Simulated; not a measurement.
# Pb2Ti2O6, r2SCAN: a self-consistent calculation at fixed positions

Program: an electronic-structure code (development build), plane waves with its own PAW datasets. The cell matches entry 2107532 of the Crystallography Open Database, at 1.008 times its volume per atom.

## Input

Lengths are in Å, energies in eV and positions fractional. Keys for the starting density, mixing and convergence are left out.

```yaml
crystal:
  lattice:
    - [3.97827262, 0.0, 0.0]
    - [0.0, 3.97827262, 0.0]
    - [0.0, 0.0, 7.95654524]
  atoms:
    - { symbol: Pb, position: [0.0, 0.0, 0.0] }
    - { symbol: Pb, position: [0.0, 0.0, 0.5] }
    - { symbol: Ti, position: [0.5, 0.5, 0.25] }
    - { symbol: Ti, position: [0.5, 0.5, 0.75] }
    - { symbol: O, position: [0.0, 0.5, 0.25] }
    - { symbol: O, position: [0.0, 0.5, 0.75] }
    - { symbol: O, position: [0.5, 0.0, 0.25] }
    - { symbol: O, position: [0.5, 0.0, 0.75] }
    - { symbol: O, position: [0.5, 0.5, 0.0] }
    - { symbol: O, position: [0.5, 0.5, 0.5] }
kpoints:
  mp_grid: { grid: [5, 5, 3], shift: [0.5, 0.5, 0.5] }
magnetization:
  spin_polarized: true
scf:
  occupations: { method: methfessel_paxton, width: 0.2106 }
hamiltonian:
  pseudopotentials: { kind: paw }
  xc: r2scan
basis:
  ecutwfc: 500
```

## Result

- Free energy: -32271.4520 eV per cell, -3227.1452 eV per atom (its zero depends on the PAW datasets)
- Energy extrapolated to zero smearing: -32271.4520 eV per cell
- Valence electrons: 88
- k-points at the start of the run: 12
- Spin: collinear, with every site's spin moment under 0.01 μB

Electrons near each atom are the smooth valence density's integral over a sphere (radii in Å: Pb 1.40, Ti 1.40, O 0.95). The spheres may overlap, only waves up to 11 Å⁻¹ are summed, and the values aren't ionic charges.

| Atom | Electrons |
|---|---|
| Pb 1 | 11.75 |
| Pb 2 | 11.75 |
| Ti 3 | 11.68 |
| Ti 4 | 11.68 |
| O 5 | 5.71 |
| O 6 | 5.71 |
| O 7 | 5.71 |
| O 8 | 5.71 |
| O 9 | 5.71 |
| O 10 | 5.71 |

Long-wave Fourier components of the smooth valence density, as its integral over the cell times exp(-iG·r), in electrons:

| h k l | d, Å | Re | Im |
|---|---|---|---|
| 0 0 2 | 3.978 | -8.70 | 0.00 |
| 0 1 0 | 3.978 | -8.70 | 0.00 |
| 1 0 0 | 3.978 | -8.70 | 0.00 |
| 0 1 2 | 2.813 | 18.7 | 0.00 |
| 0 1 -2 | 2.813 | 18.7 | 0.00 |
| 1 0 2 | 2.813 | 18.7 | 0.00 |
| 1 0 -2 | 2.813 | 18.7 | 0.00 |
| 1 1 0 | 2.813 | 18.7 | 0.00 |
| 1 -1 0 | 2.813 | 18.7 | 0.00 |
| 1 1 2 | 2.297 | 21.3 | 0.00 |
| 1 1 -2 | 2.297 | 21.3 | 0.00 |
| 1 -1 2 | 2.297 | 21.3 | 0.00 |
| 1 -1 -2 | 2.297 | 21.3 | 0.00 |
| 0 0 4 | 1.989 | 36.1 | 0.00 |

This state isn't known to be the ground state.
